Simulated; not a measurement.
# Ge4La2, r2SCAN: a self-consistent calculation at fixed positions

Program: an electronic-structure code (development build), plane waves with its own PAW datasets. The cell is a known structure type with other elements put in, at an estimated volume. It was generated, and needn't be a real material.

## Input

Lengths are in Å, energies in eV and positions fractional. Keys for the starting density, mixing and convergence are left out.

```yaml
crystal:
  lattice:
    - [0.0, 4.305664, 0.0]
    - [4.305664, 0.0, 0.0]
    - [2.152832, 2.152832, -7.101046]
  atoms:
    - { symbol: Ge, position: [0.416, 0.416, 0.168] }
    - { symbol: Ge, position: [0.166, 0.666, 0.668] }
    - { symbol: Ge, position: [0.334, 0.834, 0.332] }
    - { symbol: Ge, position: [0.584, 0.584, 0.832] }
    - { symbol: La, position: [0.0, 0.0, 0.0] }
    - { symbol: La, position: [0.75, 0.25, 0.5] }
kpoints:
  mp_grid: { grid: [5, 5, 3], shift: [0.5, 0.5, 0.0] }
magnetization:
  spin_polarized: false
scf:
  occupations: { method: fermi_dirac }
  lower_state_search: "off"
hamiltonian:
  pseudopotentials: { kind: paw }
  xc: r2scan
basis:
  ecutwfc: 500
```

## Result

- Free energy: -29745.1548 eV per cell, -4957.5258 eV per atom (its zero depends on the PAW datasets)
- Energy extrapolated to zero smearing: -29745.1023 eV per cell
- Valence electrons: 78
- k-points at the start of the run: 24
- Spin: not polarised

Electrons near each atom are the smooth valence density's integral over a sphere (radii in Å: Ge 1.40, La 1.40). The spheres may overlap, only waves up to 11 Å⁻¹ are summed, and the values aren't ionic charges.

| Atom | Electrons |
|---|---|
| Ge 1 | 13.30 |
| Ge 2 | 13.30 |
| Ge 3 | 13.30 |
| Ge 4 | 13.30 |
| La 5 | 8.21 |
| La 6 | 8.21 |

Long-wave Fourier components of the smooth valence density, as its integral over the cell times exp(-iG·r), in electrons:

| h k l | d, Å | Re | Im |
|---|---|---|---|
| 0 1 0 | 4.120 | -13.3 | 13.3 |
| 0 1 1 | 4.120 | -13.3 | -13.3 |
| 1 0 0 | 4.120 | -13.3 | -13.3 |
| 1 0 1 | 4.120 | -13.3 | 13.3 |
| 0 0 2 | 3.550 | -11.7 | 0.00 |
| 0 1 2 | 3.185 | 4.57 | -4.57 |
| 0 1 -1 | 3.185 | 4.57 | 4.57 |
| 1 0 2 | 3.185 | 4.57 | 4.57 |
| 1 0 -1 | 3.185 | 4.57 | -4.57 |
| 1 1 0 | 2.798 | 25.2 | 0.00 |
| 1 1 2 | 2.798 | 25.2 | 0.00 |
| 1 -1 1 | 2.798 | 25.2 | 0.00 |
| 1 -1 -1 | 2.798 | 25.2 | 0.00 |
| 0 1 3 | 2.371 | 17.0 | 17.0 |

This state isn't known to be the ground state.
